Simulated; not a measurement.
# Na2O4Sr2Bi2, PBE: a self-consistent calculation at fixed positions

Program: an electronic-structure code (development build), plane waves with its own PAW datasets. The cell is a known structure type with other elements put in, at an estimated volume. It was generated, and needn't be a real material.

## Input

Lengths are in Å, energies in eV and positions fractional. Keys for the starting density, mixing and convergence are left out.

```yaml
crystal:
  lattice:
    - [5.564756, 0.0, 0.0]
    - [2.782378, -6.412788, 0.0]
    - [0.0, 0.0, -5.435878]
  atoms:
    - { symbol: Na, position: [0.7445, 0.511, 0.75] }
    - { symbol: Na, position: [0.2555, 0.489, 0.25] }
    - { symbol: O, position: [0.247, 0.0, 0.0] }
    - { symbol: O, position: [0.753, 0.0, 0.5] }
    - { symbol: O, position: [0.753, 0.0, 0.0] }
    - { symbol: O, position: [0.247, 0.0, 0.5] }
    - { symbol: Sr, position: [0.405, 0.19, 0.75] }
    - { symbol: Sr, position: [0.595, 0.81, 0.25] }
    - { symbol: Bi, position: [0.0739, 0.8522, 0.75] }
    - { symbol: Bi, position: [0.9261, 0.1478, 0.25] }
kpoints:
  mp_grid: { grid: [4, 3, 4], shift: [0.5, 0.5, 0.0] }
magnetization:
  spin_polarized: false
scf:
  occupations: { method: cold, width: 0.0254 }
  lower_state_search: "off"
hamiltonian:
  pseudopotentials: { kind: paw }
  xc: pbe
basis:
  ecutwfc: 420
```

## Result

- Free energy: -37124.4358 eV per cell, -3712.4436 eV per atom (its zero depends on the PAW datasets)
- Energy extrapolated to zero smearing: -37124.4356 eV per cell
- Valence electrons: 92
- k-points at the start of the run: 18
- Spin: not polarised

Electrons near each atom are the smooth valence density's integral over a sphere (radii in Å: Na 1.40, O 0.95, Sr 1.40, Bi 1.40). The spheres may overlap, only waves up to 11 Å⁻¹ are summed, and the values aren't ionic charges.

| Atom | Electrons |
|---|---|
| Na 1 | 8.37 |
| Na 2 | 8.37 |
| O 3 | 5.77 |
| O 4 | 5.77 |
| O 5 | 5.77 |
| O 6 | 5.77 |
| Sr 7 | 8.33 |
| Sr 8 | 8.33 |
| Bi 9 | 13.01 |
| Bi 10 | 13.01 |

Long-wave Fourier components of the smooth valence density, as its integral over the cell times exp(-iG·r), in electrons:

| h k l | d, Å | Re | Im |
|---|---|---|---|
| 0 1 0 | 6.413 | 27.5 | 0.00 |
| 1 0 0 | 5.105 | 8.40 | 0.00 |
| 1 1 0 | 5.105 | 8.40 | 0.00 |
| 0 1 1 | 4.147 | -5.73 | 0.00 |
| 0 1 -1 | 4.147 | 5.73 | 0.00 |
| 1 0 1 | 3.721 | 0.86 | 0.00 |
| 1 0 -1 | 3.721 | -0.86 | 0.00 |
| 1 1 1 | 3.721 | -0.86 | 0.00 |
| 1 1 -1 | 3.721 | 0.86 | 0.00 |
| 1 2 0 | 3.390 | 6.94 | 0.00 |
| 1 -1 0 | 3.390 | 6.94 | 0.00 |
| 0 2 0 | 3.206 | 20.4 | 0.00 |
| 1 2 1 | 2.877 | -36.6 | 0.00 |
| 1 2 -1 | 2.877 | 36.6 | 0.00 |

This state isn't known to be the ground state.
